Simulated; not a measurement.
# S4InHgRh2, a composed functional: a self-consistent calculation at fixed positions

Program: an electronic-structure code (development build), plane waves with its own PAW datasets. The cell is a known structure type with other elements put in, at an estimated volume. It was generated, and needn't be a real material.

## Input

Lengths are in Å, energies in eV and positions fractional. Keys for the starting density, mixing and convergence are left out.

```yaml
crystal:
  lattice:
    - [0.0, 5.524094, 0.0]
    - [5.524094, 0.0, 0.0]
    - [2.762047, 2.762047, -5.306495]
  atoms:
    - { symbol: S, position: [0.4, 0.4, 0.7358] }
    - { symbol: S, position: [0.6, 0.1358, 0.2642] }
    - { symbol: S, position: [0.8642, 0.8642, 0.7358] }
    - { symbol: S, position: [0.1358, 0.6, 0.2642] }
    - { symbol: In, position: [0.5, 0.5, 0.0] }
    - { symbol: Hg, position: [0.0, 0.0, 0.0] }
    - { symbol: Rh, position: [0.75, 0.25, 0.5] }
    - { symbol: Rh, position: [0.25, 0.75, 0.5] }
kpoints:
  mp_grid: { grid: [4, 4, 4], shift: [0.0, 0.0, 0.0] }
magnetization:
  spin_polarized: false
scf:
  occupations: { method: fermi_dirac, width: 0.0182 }
  lower_state_search: "off"
hamiltonian:
  pseudopotentials: { kind: paw }
  xc: { exchange: slater, correlation: lda }
basis:
  ecutwfc: 420
```

## Result

- Free energy: -35015.3801 eV per cell, -4376.9225 eV per atom (its zero depends on the PAW datasets)
- Energy extrapolated to zero smearing: -35015.3763 eV per cell
- Valence electrons: 91
- k-points at the start of the run: 13
- Spin: not polarised

Electrons near each atom are the smooth valence density's integral over a sphere (radii in Å: S 1.32, In 1.40, Hg 1.40, Rh 1.40). The spheres may overlap, only waves up to 11 Å⁻¹ are summed, and the values aren't ionic charges.

| Atom | Electrons |
|---|---|
| S 1 | 5.57 |
| S 2 | 5.57 |
| S 3 | 5.57 |
| S 4 | 5.57 |
| In 5 | 12.05 |
| Hg 6 | 18.69 |
| Rh 7 | 16.40 |
| Rh 8 | 16.40 |

Long-wave Fourier components of the smooth valence density, as its integral over the cell times exp(-iG·r), in electrons:

| h k l | d, Å | Re | Im |
|---|---|---|---|
| 0 0 1 | 5.306 | -3.13 | 0.00 |
| 0 1 0 | 4.900 | 4.92 | 0.00 |
| 0 1 1 | 4.900 | 4.92 | 0.00 |
| 1 0 0 | 4.900 | 4.92 | 0.00 |
| 1 0 1 | 4.900 | 4.92 | 0.00 |
| 1 1 1 | 3.906 | -1.36 | 0.00 |
| 1 -1 0 | 3.906 | -1.36 | 0.00 |
| 1 1 0 | 3.146 | 42.9 | 11.0 |
| 1 1 2 | 3.146 | 42.9 | -11.0 |
| 1 -1 1 | 3.146 | 42.9 | 11.0 |
| 1 -1 -1 | 3.146 | 42.9 | -11.0 |
| 0 1 2 | 2.979 | 5.85 | 0.00 |
| 0 1 -1 | 2.979 | 5.85 | 0.00 |
| 1 0 2 | 2.979 | 5.85 | 0.00 |

This state isn't known to be the ground state.
